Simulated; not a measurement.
# Cd2Rh4O8, r2SCAN: a self-consistent calculation at fixed positions

Program: an electronic-structure code (development build), plane waves with its own PAW datasets. The cell is a slab in vacuum. It was generated, and needn't be a real material.

## Input

Lengths are in Å, energies in eV and positions fractional. Keys for the starting density, mixing and convergence are left out.

```yaml
crystal:
  lattice:
    - [6.0792, 0.0, 0.0]
    - [2.89907, -5.437131, 0.0]
    - [0.0, 0.0, 21.40526437]
  atoms:
    - { symbol: Cd, position: [0.376913, 0.241765, 0.60290142] }
    - { symbol: Cd, position: [0.337614, 0.283146, 0.42440254] }
    - { symbol: Rh, position: [0.866686, 0.767679, 0.51268134] }
    - { symbol: Rh, position: [0.856607, 0.276329, 0.51201807] }
    - { symbol: Rh, position: [0.652534, 0.629878, 0.39709858] }
    - { symbol: Rh, position: [0.337824, 0.772337, 0.50813478] }
    - { symbol: O, position: [0.543344, 0.47114, 0.4530381] }
    - { symbol: O, position: [0.1707, 0.647139, 0.56527991] }
    - { symbol: O, position: [0.701386, 0.600997, 0.557341] }
    - { symbol: O, position: [0.746391, 0.069579, 0.56348562] }
    - { symbol: O, position: [0.517966, 0.920665, 0.45349355] }
    - { symbol: O, position: [0.188953, 0.064541, 0.56784247] }
    - { symbol: O, position: [0.970426, 0.474765, 0.45752021] }
    - { symbol: O, position: [0.008959, 0.966254, 0.46202477] }
kpoints:
  mp_grid: { grid: [4, 4, 1], shift: [0.0, 0.0, 0.0] }
magnetization:
  spin_polarized: false
scf:
  occupations: { method: fermi_dirac, width: 0.0182 }
  lower_state_search: "off"
hamiltonian:
  pseudopotentials: { kind: paw }
  xc: r2scan
efield:
  axis: 3
  dipole_correction: true
basis:
  ecutwfc: 500
```

## Result

- Free energy: -46731.1472 eV per cell, -3337.9391 eV per atom (its zero depends on the PAW datasets)
- Energy extrapolated to zero smearing: -46731.1422 eV per cell
- Valence electrons: 156
- k-points at the start of the run: 10
- Spin: not polarised

Electrons near each atom are the smooth valence density's integral over a sphere (radii in Å: Cd 1.40, Rh 1.40, O 0.95). The spheres may overlap, only waves up to 11 Å⁻¹ are summed, and the values aren't ionic charges.

| Atom | Electrons |
|---|---|
| Cd 1 | 18.67 |
| Cd 2 | 18.80 |
| Rh 3 | 16.66 |
| Rh 4 | 16.55 |
| Rh 5 | 16.41 |
| Rh 6 | 16.55 |
| O 7 | 5.76 |
| O 8 | 5.62 |
| O 9 | 5.62 |
| O 10 | 5.65 |
| O 11 | 5.69 |
| O 12 | 5.60 |
| O 13 | 5.71 |
| O 14 | 5.65 |

Long-wave Fourier components of the smooth valence density, as its integral over the cell times exp(-iG·r), in electrons:

| h k l | d, Å | Re | Im |
|---|---|---|---|
| 0 0 1 | 21.405 | -142 | -0.89 |
| 0 0 2 | 10.703 | 106 | 1.34 |
| 0 0 3 | 7.135 | -59.8 | -1.20 |
| 0 1 0 | 5.437 | -9.48 | -3.97 |
| 1 0 0 | 5.364 | -15.3 | -1.61 |
| 0 0 4 | 5.351 | 18.3 | 0.60 |
| 0 1 1 | 5.270 | 14.9 | 10.7 |
| 0 1 -1 | 5.270 | -0.01 | -8.46 |
| 1 1 0 | 5.247 | -13.4 | -3.97 |
| 1 0 1 | 5.203 | 17.6 | 4.48 |
| 1 0 -1 | 5.203 | 3.13 | -4.35 |
| 1 1 1 | 5.097 | -1.20 | 5.94 |
| 1 1 -1 | 5.097 | 19.5 | 3.03 |
| 0 1 2 | 4.848 | -12.1 | -9.24 |

This state isn't known to be the ground state.
